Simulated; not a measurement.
# TlCl, a composed functional: a self-consistent calculation at fixed positions

Program: an electronic-structure code (development build), plane waves with its own PAW datasets. The cell is a known structure type with other elements put in, at an estimated volume. It was generated, and needn't be a real material.

## Input

Lengths are in Å, energies in eV and positions fractional. Keys for the starting density, mixing and convergence are left out.

```yaml
crystal:
  lattice:
    - [3.928245, 0.0, 0.0]
    - [0.0, 3.928245, 0.0]
    - [0.0, 0.0, 3.928245]
  atoms:
    - { symbol: Tl, position: [0.0, 0.0, 0.0] }
    - { symbol: Cl, position: [0.5, 0.5, 0.5] }
kpoints:
  mp_grid: { grid: [3, 3, 3], shift: [0, 0, 0] }
magnetization:
  spin_polarized: false
scf:
  occupations: { method: fermi_dirac }
hamiltonian:
  pseudopotentials: { kind: paw }
  xc:
    exchange: pbe
    correlation: pbe
    exx: { coeff: 0.439, omega: 0.301 }
basis:
  ecutwfc: 420
```

## Result

The hybrid ran on the mesh above. Its free energy and density were then corrected to a 5×5×5 mesh, by adding the change that a PBE run showed between the two meshes.

- Free energy: -12532.8730 eV per cell, -6266.4365 eV per atom (its zero depends on the PAW datasets)
- Valence electrons: 20
- k-points at the start of the run: 4
- Spin: not polarised

Electrons near each atom are the smooth valence density's integral over a sphere (radii in Å: Tl 1.40, Cl 1.28). The spheres may overlap, only waves up to 11 Å⁻¹ are summed, and the values aren't ionic charges.

| Atom | Electrons |
|---|---|
| Tl 1 | 11.09 |
| Cl 2 | 6.20 |

Long-wave Fourier components of the smooth valence density, as its integral over the cell times exp(-iG·r), in electrons:

| h k l | d, Å | Re | Im |
|---|---|---|---|
| 0 0 1 | 3.928 | 3.87 | 0.00 |
| 0 1 0 | 3.928 | 3.87 | 0.00 |
| 1 0 0 | 3.928 | 3.87 | 0.00 |
| 0 1 1 | 2.778 | 9.52 | 0.00 |
| 0 1 -1 | 2.778 | 9.52 | 0.00 |
| 1 0 1 | 2.778 | 9.52 | 0.00 |
| 1 0 -1 | 2.778 | 9.52 | 0.00 |
| 1 1 0 | 2.778 | 9.52 | 0.00 |
| 1 -1 0 | 2.778 | 9.52 | 0.00 |
| 1 1 1 | 2.268 | 2.91 | 0.00 |
| 1 1 -1 | 2.268 | 2.91 | 0.00 |
| 1 -1 1 | 2.268 | 2.91 | 0.00 |
| 1 -1 -1 | 2.268 | 2.91 | 0.00 |
| 0 0 2 | 1.964 | 5.00 | 0.00 |

This state isn't known to be the ground state.
